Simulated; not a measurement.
# Pd3Fe3Se6, a composed functional: a self-consistent calculation at fixed positions

Program: an electronic-structure code (development build), plane waves with its own PAW datasets. The cell is a known structure type with other elements put in, then strained and with its atoms displaced. It was generated, and needn't be a real material.

## Input

Lengths are in Å, energies in eV and positions fractional. Keys for the starting density, mixing and convergence are left out.

```yaml
crystal:
  lattice:
    - [3.581346, 6.028889, -0.029352]
    - [-3.70188, 6.098479, -0.07941]
    - [0.037478, -0.047013, 5.146686]
  atoms:
    - { symbol: Pd, position: [0.990939, 0.001654, 0.997727] }
    - { symbol: Fe, position: [0.504186, 0.504479, 0.517845] }
    - { symbol: Fe, position: [0.012284, 0.505435, 0.519154] }
    - { symbol: Fe, position: [0.501723, 0.004663, 0.492253] }
    - { symbol: Se, position: [0.159728, 0.658867, 0.738086] }
    - { symbol: Se, position: [0.16417, 0.163625, 0.745188] }
    - { symbol: Se, position: [0.662686, 0.171415, 0.760387] }
    - { symbol: Se, position: [0.841914, 0.328294, 0.244881] }
    - { symbol: Se, position: [0.343551, 0.836271, 0.242481] }
    - { symbol: Se, position: [0.822609, 0.84109, 0.251042] }
    - { symbol: Pd, position: [0.321704, 0.321532, 0.239583] }
    - { symbol: Pd, position: [0.652458, 0.677825, 0.746415] }
kpoints:
  mp_grid: { grid: [3, 3, 4], shift: [0.0, 0.5, 0.5] }
magnetization:
  spin_polarized: false
scf:
  occupations: { method: fermi_dirac, width: 0.0833 }
  lower_state_search: "off"
hamiltonian:
  pseudopotentials: { kind: paw }
  xc: { exchange: { slater: 0.16, b88: 0.84 }, correlation: lyp }
basis:
  ecutwfc: 420
```

## Result

- Free energy: -67035.2390 eV per cell, -5586.2699 eV per atom (its zero depends on the PAW datasets)
- Energy extrapolated to zero smearing: -67035.0413 eV per cell
- Valence electrons: 198
- k-points at the start of the run: 18
- Spin: not polarised

Electrons near each atom are the smooth valence density's integral over a sphere (radii in Å: Pd 1.40, Fe 1.40, Se 1.40). The spheres may overlap, only waves up to 11 Å⁻¹ are summed, and the values aren't ionic charges.

| Atom | Electrons |
|---|---|
| Pd 1 | 17.70 |
| Fe 2 | 15.83 |
| Fe 3 | 16.06 |
| Fe 4 | 16.02 |
| Se 5 | 15.19 |
| Se 6 | 15.02 |
| Se 7 | 15.08 |
| Se 8 | 15.02 |
| Se 9 | 15.00 |
| Se 10 | 15.06 |
| Pd 11 | 17.17 |
| Pd 12 | 17.22 |

Long-wave Fourier components of the smooth valence density, as its integral over the cell times exp(-iG·r), in electrons:

| h k l | d, Å | Re | Im |
|---|---|---|---|
| 0 1 0 | 6.296 | 2.23 | -0.90 |
| 1 0 0 | 6.190 | -1.13 | -0.19 |
| 1 1 0 | 6.062 | -4.20 | 0.16 |
| 0 0 1 | 5.146 | -25.7 | 2.72 |
| 0 1 -1 | 4.027 | 30.8 | 2.47 |
| 1 0 1 | 3.962 | 23.6 | 2.06 |
| 1 1 -1 | 3.958 | 26.8 | -3.80 |
| 1 0 -1 | 3.952 | 26.9 | 1.63 |
| 0 1 1 | 3.943 | 23.6 | -7.98 |
| 1 1 1 | 3.889 | 26.8 | 2.90 |
| 1 -1 0 | 3.641 | 2.68 | 5.65 |
| 1 2 0 | 3.563 | 2.47 | -0.95 |
| 2 1 0 | 3.505 | 2.51 | 8.86 |
| 0 2 0 | 3.148 | 0.29 | -2.48 |

This state isn't known to be the ground state.
